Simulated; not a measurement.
# LiPr3, r2SCAN: a self-consistent calculation at fixed positions

Program: an electronic-structure code (development build), plane waves with its own PAW datasets. The cell is a known structure type with other elements put in, at an estimated volume. It was generated, and needn't be a real material.

## Input

Lengths are in Å, energies in eV and positions fractional. Keys for the starting density, mixing and convergence are left out.

```yaml
crystal:
  lattice:
    - [4.77315764, 0.0, 0.0]
    - [0.0, 4.77315764, 0.0]
    - [0.0, 0.0, 4.77315764]
  atoms:
    - { symbol: Li, position: [0.0, 0.0, 0.0] }
    - { symbol: Pr, position: [0.0, 0.5, 0.5] }
    - { symbol: Pr, position: [0.5, 0.0, 0.5] }
    - { symbol: Pr, position: [0.5, 0.5, 0.0] }
kpoints:
  mp_grid: { grid: [4, 4, 4], shift: [0.0, 0.0, 0.0] }
magnetization:
  spin_polarized: true
scf:
  occupations: { method: fermi_dirac, width: 0.0525 }
hamiltonian:
  pseudopotentials: { kind: paw }
  xc: r2scan
basis:
  ecutwfc: 500
```

## Result

- Free energy: -21050.4573 eV per cell, -5262.6143 eV per atom (its zero depends on the PAW datasets)
- Energy extrapolated to zero smearing: -21050.4200 eV per cell
- Valence electrons: 42
- k-points at the start of the run: 36 (the crystal's symmetry wasn't imposed)
- Spin: collinear
- Total spin moment of the cell: about 10.0 μB

Electrons near each atom are the smooth valence density's integral over a sphere (radii in Å: Li 1.40, Pr 1.40). The spheres may overlap, only waves up to 11 Å⁻¹ are summed, and the values aren't ionic charges. The spin moments are the program's own, from other spheres that don't overlap.

| Atom | Electrons | Spin moment, μB |
|---|---|---|
| Li 1 | 2.74 | 0.17 |
| Pr 2 | 10.61 | 2.79 |
| Pr 3 | 10.61 | 2.79 |
| Pr 4 | 10.61 | 2.79 |

Long-wave Fourier components of the smooth valence density, as its integral over the cell times exp(-iG·r), in electrons:

| h k l | d, Å | Re | Im |
|---|---|---|---|
| 0 0 1 | 4.773 | -6.64 | 0.00 |
| 0 1 0 | 4.773 | -6.64 | 0.00 |
| 1 0 0 | 4.773 | -6.64 | 0.00 |
| 0 1 1 | 3.375 | -4.46 | 0.00 |
| 0 1 -1 | 3.375 | -4.46 | 0.00 |
| 1 0 1 | 3.375 | -4.46 | 0.00 |
| 1 0 -1 | 3.375 | -4.46 | 0.00 |
| 1 1 0 | 3.375 | -4.46 | 0.00 |
| 1 -1 0 | 3.375 | -4.46 | 0.00 |
| 1 1 1 | 2.756 | 16.5 | 0.00 |
| 1 1 -1 | 2.756 | 16.5 | 0.00 |
| 1 -1 1 | 2.756 | 16.5 | 0.00 |
| 1 -1 -1 | 2.756 | 16.5 | 0.00 |
| 0 0 2 | 2.387 | 13.2 | 0.00 |

This state isn't known to be the ground state. An open f shell has many self-consistent states, and a run often ends in a higher one.
